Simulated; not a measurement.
# Eu3Pt6RhGa2, a composed functional: a self-consistent calculation at fixed positions

Program: an electronic-structure code (development build), plane waves with its own PAW datasets. The cell is a crystal's, with a point defect. It was generated, and needn't be a real material.

## Input

Lengths are in Å, energies in eV and positions fractional. Keys for the starting density, mixing and convergence are left out.

```yaml
crystal:
  lattice:
    - [5.864782, -0.089424, -0.024814]
    - [-3.009835, 5.131469, 0.156776]
    - [-2.992342, 1.969631, 8.121597]
  atoms:
    - { symbol: Eu, position: [0.133842, 0.853707, 0.459181] }
    - { symbol: Eu, position: [0.834122, 0.160863, 0.549551] }
    - { symbol: Eu, position: [0.980205, 0.965747, 0.059823] }
    - { symbol: Pt, position: [0.491737, 0.374292, 0.190485] }
    - { symbol: Pt, position: [0.53851, 0.964921, 0.18382] }
    - { symbol: Pt, position: [0.111285, 0.448389, 0.166654] }
    - { symbol: Pt, position: [0.465153, 0.580442, 0.815054] }
    - { symbol: Rh, position: [0.963089, 0.559247, 0.799748] }
    - { symbol: Pt, position: [0.42378, 0.041703, 0.834322] }
    - { symbol: Pt, position: [0.528515, 0.577117, 0.475175] }
    - { symbol: Ga, position: [0.356781, 0.677645, 0.988887] }
    - { symbol: Ga, position: [0.693007, 0.339114, 0.000771] }
kpoints:
  mp_grid: { grid: [4, 4, 3], shift: [0.5, 0.5, 0.5] }
magnetization:
  spin_polarized: false
scf:
  occupations: { method: fermi_dirac, width: 0.0137 }
  lower_state_search: "off"
hamiltonian:
  pseudopotentials: { kind: paw }
  xc: { exchange: slater, correlation: pbe }
basis:
  ecutwfc: 420
```

## Result

- Free energy: -111955.4630 eV per cell, -9329.6219 eV per atom (its zero depends on the PAW datasets)
- Energy extrapolated to zero smearing: -111955.4014 eV per cell
- Valence electrons: 202
- k-points at the start of the run: 24
- Spin: not polarised

Electrons near each atom are the smooth valence density's integral over a sphere (radii in Å: Eu 1.40, Pt 1.40, Rh 1.40, Ga 1.40). The spheres may overlap, only waves up to 11 Å⁻¹ are summed, and the values aren't ionic charges.

| Atom | Electrons |
|---|---|
| Eu 1 | 14.69 |
| Eu 2 | 14.59 |
| Eu 3 | 14.74 |
| Pt 4 | 17.27 |
| Pt 5 | 17.27 |
| Pt 6 | 17.46 |
| Pt 7 | 17.09 |
| Rh 8 | 16.26 |
| Pt 9 | 17.37 |
| Pt 10 | 16.68 |
| Ga 11 | 14.91 |
| Ga 12 | 13.76 |

Long-wave Fourier components of the smooth valence density, as its integral over the cell times exp(-iG·r), in electrons:

| h k l | d, Å | Re | Im |
|---|---|---|---|
| 0 0 1 | 8.051 | 33.9 | -7.05 |
| 1 -1 -1 | 5.069 | -22.6 | 9.30 |
| 1 0 0 | 4.929 | -28.3 | -5.94 |
| 0 1 0 | 4.915 | -17.7 | 6.16 |
| 0 1 1 | 4.779 | -18.7 | -11.9 |
| 1 -1 0 | 4.675 | -14.2 | 4.07 |
| 1 0 -1 | 4.594 | -8.20 | -10.2 |
| 0 0 2 | 4.026 | 10.4 | -5.32 |
| 1 -1 -2 | 3.986 | -7.78 | 5.70 |
| 1 0 1 | 3.899 | -15.4 | -4.88 |
| 0 1 -1 | 3.783 | 3.68 | 0.89 |
| 0 1 2 | 3.604 | -9.75 | 0.00 |
| 1 -1 1 | 3.462 | -6.81 | -9.62 |
| 1 0 -2 | 3.441 | 2.86 | 23.8 |

This state isn't known to be the ground state.
